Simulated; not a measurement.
# As8Pr3Ag4, PBE: a self-consistent calculation at fixed positions

Program: an electronic-structure code (development build), plane waves with its own PAW datasets. The cell is a crystal's, with a point defect. It was generated, and needn't be a real material.

## Input

Lengths are in Å, energies in eV and positions fractional. Keys for the starting density, mixing and convergence are left out.

```yaml
crystal:
  lattice:
    - [20.92837, -0.010095, 0.001833]
    - [-0.001924, 3.992786, -0.005617]
    - [0.000355, -0.005703, 4.053852]
  atoms:
    - { symbol: As, position: [0.993811, 0.219387, 0.265951] }
    - { symbol: As, position: [0.481042, 0.789274, 0.661374] }
    - { symbol: As, position: [0.508481, 0.232343, 0.249656] }
    - { symbol: As, position: [0.994746, 0.745548, 0.842493] }
    - { symbol: Pr, position: [0.118649, 0.253675, 0.716404] }
    - { symbol: Pr, position: [0.390558, 0.661022, 0.131601] }
    - { symbol: Pr, position: [0.608237, 0.290406, 0.792572] }
    - { symbol: Ag, position: [0.239203, 0.203541, 0.139086] }
    - { symbol: Ag, position: [0.267214, 0.775505, 0.739644] }
    - { symbol: Ag, position: [0.748984, 0.189751, 0.330546] }
    - { symbol: Ag, position: [0.747027, 0.745379, 0.821995] }
    - { symbol: As, position: [0.33125, 0.205288, 0.726918] }
    - { symbol: As, position: [0.16053, 0.717108, 0.251497] }
    - { symbol: As, position: [0.834331, 0.304474, 0.777235] }
    - { symbol: As, position: [0.660607, 0.740141, 0.346044] }
kpoints:
  mp_grid: { grid: [1, 5, 5], shift: [0.5, 0.5, 0.0] }
magnetization:
  spin_polarized: false
scf:
  occupations: { method: fermi_dirac }
  lower_state_search: "off"
hamiltonian:
  pseudopotentials: { kind: paw }
  xc: pbe
basis:
  ecutwfc: 420
```

## Result

- Free energy: -90017.8465 eV per cell, -6001.1898 eV per atom (its zero depends on the PAW datasets)
- Energy extrapolated to zero smearing: -90017.2049 eV per cell
- Valence electrons: 235
- k-points at the start of the run: 13
- Spin: not polarised

Electrons near each atom are the smooth valence density's integral over a sphere (radii in Å: As 1.40, Pr 1.40, Ag 1.40). The spheres may overlap, only waves up to 11 Å⁻¹ are summed, and the values aren't ionic charges.

| Atom | Electrons |
|---|---|
| As 1 | 13.82 |
| As 2 | 14.09 |
| As 3 | 14.08 |
| As 4 | 13.82 |
| Pr 5 | 10.44 |
| Pr 6 | 10.54 |
| Pr 7 | 10.47 |
| Ag 8 | 18.34 |
| Ag 9 | 18.50 |
| Ag 10 | 18.19 |
| Ag 11 | 18.20 |
| As 12 | 14.55 |
| As 13 | 14.19 |
| As 14 | 13.74 |
| As 15 | 14.20 |

Long-wave Fourier components of the smooth valence density, as its integral over the cell times exp(-iG·r), in electrons:

| h k l | d, Å | Re | Im |
|---|---|---|---|
| 1 0 0 | 20.928 | -11.2 | -8.59 |
| 2 0 0 | 10.464 | -36.7 | -8.52 |
| 3 0 0 | 6.976 | 7.54 | -8.53 |
| 4 0 0 | 5.232 | 57.2 | 1.93 |
| 5 0 0 | 4.186 | 5.13 | 7.93 |
| 0 0 1 | 4.054 | 6.22 | 11.3 |
| 0 1 0 | 3.993 | 7.73 | -6.25 |
| 1 0 1 | 3.980 | 10.8 | -11.2 |
| 1 0 -1 | 3.980 | 10.2 | -12.3 |
| 1 -1 0 | 3.923 | -6.48 | 2.09 |
| 1 1 0 | 3.921 | 2.23 | -12.1 |
| 2 0 1 | 3.780 | -30.9 | -0.46 |
| 2 0 -1 | 3.780 | 22.2 | 16.8 |
| 2 -1 0 | 3.732 | -15.7 | 2.05 |

This state isn't known to be the ground state.
